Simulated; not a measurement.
# N2GaF6, r2SCAN: a self-consistent calculation at fixed positions

Program: an electronic-structure code (development build), plane waves with its own PAW datasets. The cell is a known structure type with other elements put in, at an estimated volume. It was generated, and needn't be a real material.

## Input

Lengths are in Å, energies in eV and positions fractional. Keys for the starting density, mixing and convergence are left out.

```yaml
crystal:
  lattice:
    - [2.938624, 5.089846, 0.0]
    - [-2.938624, 5.089846, 0.0]
    - [0.0, 0.0, 4.873321]
  atoms:
    - { symbol: "N", position: [0.33333, 0.33334, 0.33] }
    - { symbol: "N", position: [0.66667, 0.66666, 0.67] }
    - { symbol: Ga, position: [0.0, 0.0, 0.0] }
    - { symbol: F, position: [0.139, 0.722, 0.799] }
    - { symbol: F, position: [0.139, 0.139, 0.799] }
    - { symbol: F, position: [0.722, 0.139, 0.799] }
    - { symbol: F, position: [0.861, 0.278, 0.201] }
    - { symbol: F, position: [0.278, 0.861, 0.201] }
    - { symbol: F, position: [0.861, 0.861, 0.201] }
kpoints:
  mp_grid: { grid: [4, 4, 4], shift: [0.0, 0.0, 0.0] }
magnetization:
  spin_polarized: false
scf:
  occupations: { method: gaussian, width: 0.0113 }
  lower_state_search: "off"
hamiltonian:
  pseudopotentials: { kind: paw }
  xc: r2scan
basis:
  ecutwfc: 500
```

## Result

- Free energy: -9392.4374 eV per cell, -1043.6042 eV per atom (its zero depends on the PAW datasets)
- Energy extrapolated to zero smearing: -9392.4364 eV per cell
- Valence electrons: 65
- k-points at the start of the run: 13
- Spin: not polarised

Electrons near each atom are the smooth valence density's integral over a sphere (radii in Å: N 1.02, Ga 1.40, F 0.96). The spheres may overlap, only waves up to 11 Å⁻¹ are summed, and the values aren't ionic charges.

| Atom | Electrons |
|---|---|
| N 1 | 3.75 |
| N 2 | 3.75 |
| Ga 3 | 16.10 |
| F 4 | 6.68 |
| F 5 | 6.68 |
| F 6 | 6.68 |
| F 7 | 6.68 |
| F 8 | 6.68 |
| F 9 | 6.68 |

Long-wave Fourier components of the smooth valence density, as its integral over the cell times exp(-iG·r), in electrons:

| h k l | d, Å | Re | Im |
|---|---|---|---|
| 0 1 0 | 5.090 | 21.2 | 0.00 |
| 1 0 0 | 5.090 | 21.2 | 0.00 |
| 1 1 0 | 5.090 | 21.2 | 0.00 |
| 0 0 1 | 4.873 | 18.6 | 0.00 |
| 0 1 1 | 3.520 | 16.2 | 0.00 |
| 0 1 -1 | 3.520 | 13.9 | 0.00 |
| 1 1 1 | 3.520 | 13.9 | 0.00 |
| 1 1 -1 | 3.520 | 16.2 | 0.00 |
| 1 0 1 | 3.520 | 16.2 | 0.00 |
| 1 0 -1 | 3.520 | 13.9 | 0.00 |
| 1 2 0 | 2.939 | 6.71 | 0.00 |
| 1 -1 0 | 2.939 | 6.71 | 0.00 |
| 2 1 0 | 2.939 | 6.71 | 0.00 |
| 0 2 0 | 2.545 | -6.94 | 0.00 |

This state isn't known to be the ground state.
